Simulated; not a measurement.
# HAs, r2SCAN: a self-consistent calculation at fixed positions

Program: an electronic-structure code (development build), plane waves with its own PAW datasets. The cell is a known structure type with other elements put in, then strained and with its atoms displaced. It was generated, and needn't be a real material.

## Input

Lengths are in Å, energies in eV and positions fractional. Keys for the starting density, mixing and convergence are left out.

```yaml
crystal:
  lattice:
    - [0.058686, 2.440446, 2.503863]
    - [2.492979, 0.050115, 2.512433]
    - [2.481483, 2.437521, 0.061612]
  atoms:
    - { symbol: H, position: [0.104323, 0.049663, 0.87801] }
    - { symbol: As, position: [0.437656, 0.512619, 0.5039] }
kpoints:
  mp_grid: { grid: [6, 6, 6], shift: [0.0, 0.5, 0.5] }
magnetization:
  spin_polarized: false
scf:
  occupations: { method: fermi_dirac }
  lower_state_search: "off"
hamiltonian:
  pseudopotentials: { kind: paw }
  xc: r2scan
basis:
  ecutwfc: 500
```

## Result

- Free energy: -4878.3989 eV per cell, -2439.1995 eV per atom (its zero depends on the PAW datasets)
- Energy extrapolated to zero smearing: -4878.3820 eV per cell
- Valence electrons: 16
- k-points at the start of the run: 108
- Spin: not polarised

Electrons near each atom are the smooth valence density's integral over a sphere (radii in Å: H 0.66, As 1.40). The spheres may overlap, only waves up to 11 Å⁻¹ are summed, and the values aren't ionic charges.

| Atom | Electrons |
|---|---|
| H 1 | 0.52 |
| As 2 | 13.57 |

Long-wave Fourier components of the smooth valence density, as its integral over the cell times exp(-iG·r), in electrons:

| h k l | d, Å | Re | Im |
|---|---|---|---|
| 1 1 1 | 2.894 | -8.72 | -2.89 |
| 0 1 0 | 2.815 | -8.94 | 0.57 |
| 1 0 0 | 2.803 | -8.31 | -4.00 |
| 0 0 1 | 2.799 | -9.07 | 0.65 |
| 1 1 0 | 2.476 | 8.49 | 2.18 |
| 0 1 1 | 2.457 | 8.99 | -0.65 |
| 1 0 1 | 2.413 | 8.39 | 3.08 |
| 1 2 1 | 1.769 | 6.36 | 1.13 |
| 2 1 1 | 1.747 | 4.97 | 3.65 |
| 1 1 2 | 1.738 | 6.18 | 1.76 |
| 1 0 -1 | 1.720 | 5.56 | 2.18 |
| 0 1 -1 | 1.710 | 6.13 | -0.57 |
| 1 -1 0 | 1.706 | 5.63 | 2.64 |
| 2 2 1 | 1.512 | -4.26 | -3.07 |

This state isn't known to be the ground state.
